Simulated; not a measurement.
# Ag4O4Ni2, r2SCAN: a self-consistent calculation at fixed positions

Program: an electronic-structure code (development build), plane waves with its own PAW datasets. The cell matches entry 1528977 of the Crystallography Open Database, at 0.998 times its volume per atom.

## Input

Lengths are in Å, energies in eV and positions fractional. Keys for the starting density, mixing and convergence are left out.

```yaml
crystal:
  lattice:
    - [1.4563497, 0.84082474, 8.02460727]
    - [-2.9126994, 1.68164948, 16.04921454]
    - [0.0, -1.68164948, 8.02460727]
  atoms:
    - { symbol: Ag, position: [0.2137, 0.10685, 0.2137], spin: 0.0 }
    - { symbol: Ag, position: [0.2137, 0.60685, 0.2137], spin: 0.0 }
    - { symbol: Ag, position: [0.7863, 0.39315, 0.7863], spin: 0.0 }
    - { symbol: Ag, position: [0.7863, 0.89315, 0.7863], spin: 0.0 }
    - { symbol: O, position: [0.3762, 0.1881, 0.3762], spin: 0.0 }
    - { symbol: O, position: [0.3762, 0.6881, 0.3762], spin: 0.0 }
    - { symbol: O, position: [0.6238, 0.3119, 0.6238], spin: 0.0 }
    - { symbol: O, position: [0.6238, 0.8119, 0.6238], spin: 0.0 }
    - { symbol: Ni, position: [0.0, 0.0, 0.0], spin: 2.0 }
    - { symbol: Ni, position: [0.0, 0.5, 0.0], spin: -2.0 }
kpoints:
  mp_grid: { grid: [7, 4, 7], shift: [0.5, 0.0, 0.5] }
magnetization:
  spin_polarized: true
scf:
  occupations: { method: fermi_dirac }
hamiltonian:
  pseudopotentials: { kind: paw }
  xc: r2scan
basis:
  ecutwfc: 500
```

## Result

- Free energy: -44376.3848 eV per cell, -4437.6385 eV per atom (its zero depends on the PAW datasets)
- Energy extrapolated to zero smearing: -44376.3114 eV per cell
- Valence electrons: 136
- k-points at the start of the run: 60
- Spin: collinear
- Total spin moment of the cell: about 0.0 μB

Electrons near each atom are the smooth valence density's integral over a sphere (radii in Å: Ag 1.40, O 0.95, Ni 1.38). The spheres may overlap, only waves up to 11 Å⁻¹ are summed, and the values aren't ionic charges. The spin moments are the program's own, from other spheres that don't overlap.

| Atom | Electrons | Spin moment, μB |
|---|---|---|
| Ag 1 | 18.07 | 0.01 |
| Ag 2 | 18.07 | -0.01 |
| Ag 3 | 18.07 | -0.01 |
| Ag 4 | 18.07 | 0.01 |
| O 5 | 5.66 | 0.00 |
| O 6 | 5.66 | 0.00 |
| O 7 | 5.66 | 0.00 |
| O 8 | 5.66 | 0.00 |
| Ni 9 | 18.24 | 1.06 |
| Ni 10 | 18.24 | -1.06 |

Long-wave Fourier components of the smooth valence density, as its integral over the cell times exp(-iG·r), in electrons:

| h k l | d, Å | Re | Im |
|---|---|---|---|
| 1 2 1 | 8.025 | 5.17 | 0.00 |
| 2 4 2 | 4.012 | 17.4 | 0.00 |
| 3 6 3 | 2.675 | 53.7 | 0.00 |
| 0 0 1 | 2.509 | 23.3 | 0.00 |
| 1 0 0 | 2.509 | 23.3 | 0.00 |
| 0 2 0 | 2.509 | 23.3 | 0.00 |
| 1 2 0 | 2.469 | -14.0 | 0.00 |
| 0 2 1 | 2.469 | -14.0 | 0.00 |
| 1 0 1 | 2.469 | -14.0 | 0.00 |
| 1 2 2 | 2.326 | 33.6 | 0.00 |
| 2 2 1 | 2.326 | 33.6 | 0.00 |
| 1 4 1 | 2.326 | 33.6 | 0.00 |
| 2 4 1 | 2.234 | 68.1 | 0.00 |
| 1 4 2 | 2.234 | 68.1 | 0.00 |

This state isn't known to be the ground state.
